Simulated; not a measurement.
# Ga4CaBaN8, a composed functional: a self-consistent calculation at fixed positions

Program: an electronic-structure code (development build), plane waves with its own PAW datasets. The cell is a known structure type with other elements put in, at an estimated volume. It was generated, and needn't be a real material.

## Input

Lengths are in Å, energies in eV and positions fractional. Keys for the starting density, mixing and convergence are left out.

```yaml
crystal:
  lattice:
    - [0.0, 0.0, 5.175098]
    - [4.138023, -4.616777, 2.587549]
    - [4.138023, 4.616777, -2.587549]
  atoms:
    - { symbol: Ga, position: [0.6284, 0.1244, 0.4588] }
    - { symbol: Ga, position: [0.294, 0.8756, 0.5412] }
    - { symbol: Ga, position: [0.6284, 0.5412, 0.8756] }
    - { symbol: Ga, position: [0.294, 0.4588, 0.1244] }
    - { symbol: Ca, position: [0.9339, 0.5, 0.5] }
    - { symbol: Ba, position: [0.0, 0.0, 0.0] }
    - { symbol: "N", position: [0.2746, 0.1245, 0.4633] }
    - { symbol: "N", position: [0.9358, 0.8755, 0.5367] }
    - { symbol: "N", position: [0.2746, 0.5367, 0.8755] }
    - { symbol: "N", position: [0.9358, 0.4633, 0.1245] }
    - { symbol: "N", position: [0.4086, 0.6704, 0.3296] }
    - { symbol: "N", position: [0.7494, 0.3296, 0.6704] }
    - { symbol: "N", position: [0.581, 0.1872, 0.1872] }
    - { symbol: "N", position: [0.581, 0.8128, 0.8128] }
kpoints:
  mp_grid: { grid: [4, 3, 3], shift: [0.5, 0.5, 0.5] }
magnetization:
  spin_polarized: false
scf:
  occupations: { method: cold, width: 0.0532 }
  lower_state_search: "off"
hamiltonian:
  pseudopotentials: { kind: paw }
  xc:
    exchange: { pbe: { weight: 1.0, kappa: 1.233, mu: 0.1213 } }
    correlation: { pbe: { weight: 1.0, beta: 0.0646 } }
basis:
  ecutwfc: 420
```

## Result

- Free energy: -25611.6096 eV per cell, -1829.4007 eV per atom (its zero depends on the PAW datasets)
- Energy extrapolated to zero smearing: -25611.6109 eV per cell
- Valence electrons: 112
- k-points at the start of the run: 12
- Spin: not polarised

Electrons near each atom are the smooth valence density's integral over a sphere (radii in Å: Ga 1.40, Ca 1.40, Ba 1.40, N 1.02). The spheres may overlap, only waves up to 11 Å⁻¹ are summed, and the values aren't ionic charges.

| Atom | Electrons |
|---|---|
| Ga 1 | 13.61 |
| Ga 2 | 13.61 |
| Ga 3 | 13.61 |
| Ga 4 | 13.61 |
| Ca 5 | 8.60 |
| Ba 6 | 7.41 |
| N 7 | 4.79 |
| N 8 | 4.79 |
| N 9 | 4.79 |
| N 10 | 4.79 |
| N 11 | 4.78 |
| N 12 | 4.78 |
| N 13 | 4.70 |
| N 14 | 4.70 |

Long-wave Fourier components of the smooth valence density, as its integral over the cell times exp(-iG·r), in electrons:

| h k l | d, Å | Re | Im |
|---|---|---|---|
| 0 0 1 | 6.163 | -10.2 | 0.00 |
| 0 1 0 | 6.163 | -10.2 | 0.00 |
| 0 1 -1 | 4.617 | -13.4 | 0.00 |
| 1 0 0 | 4.514 | -12.4 | -1.07 |
| 1 1 -1 | 4.514 | -12.4 | -1.07 |
| 1 0 -1 | 4.388 | 10.6 | 0.09 |
| 1 1 0 | 4.388 | 10.6 | 0.09 |
| 0 1 1 | 4.138 | -35.2 | 0.00 |
| 1 0 1 | 3.180 | -10.5 | -1.67 |
| 1 1 -2 | 3.180 | -10.5 | -1.67 |
| 1 2 -1 | 3.180 | -10.5 | -1.67 |
| 1 -1 0 | 3.180 | -10.5 | -1.67 |
| 0 0 2 | 3.081 | 23.0 | 0.00 |
| 0 2 0 | 3.081 | 23.0 | 0.00 |

This state isn't known to be the ground state.
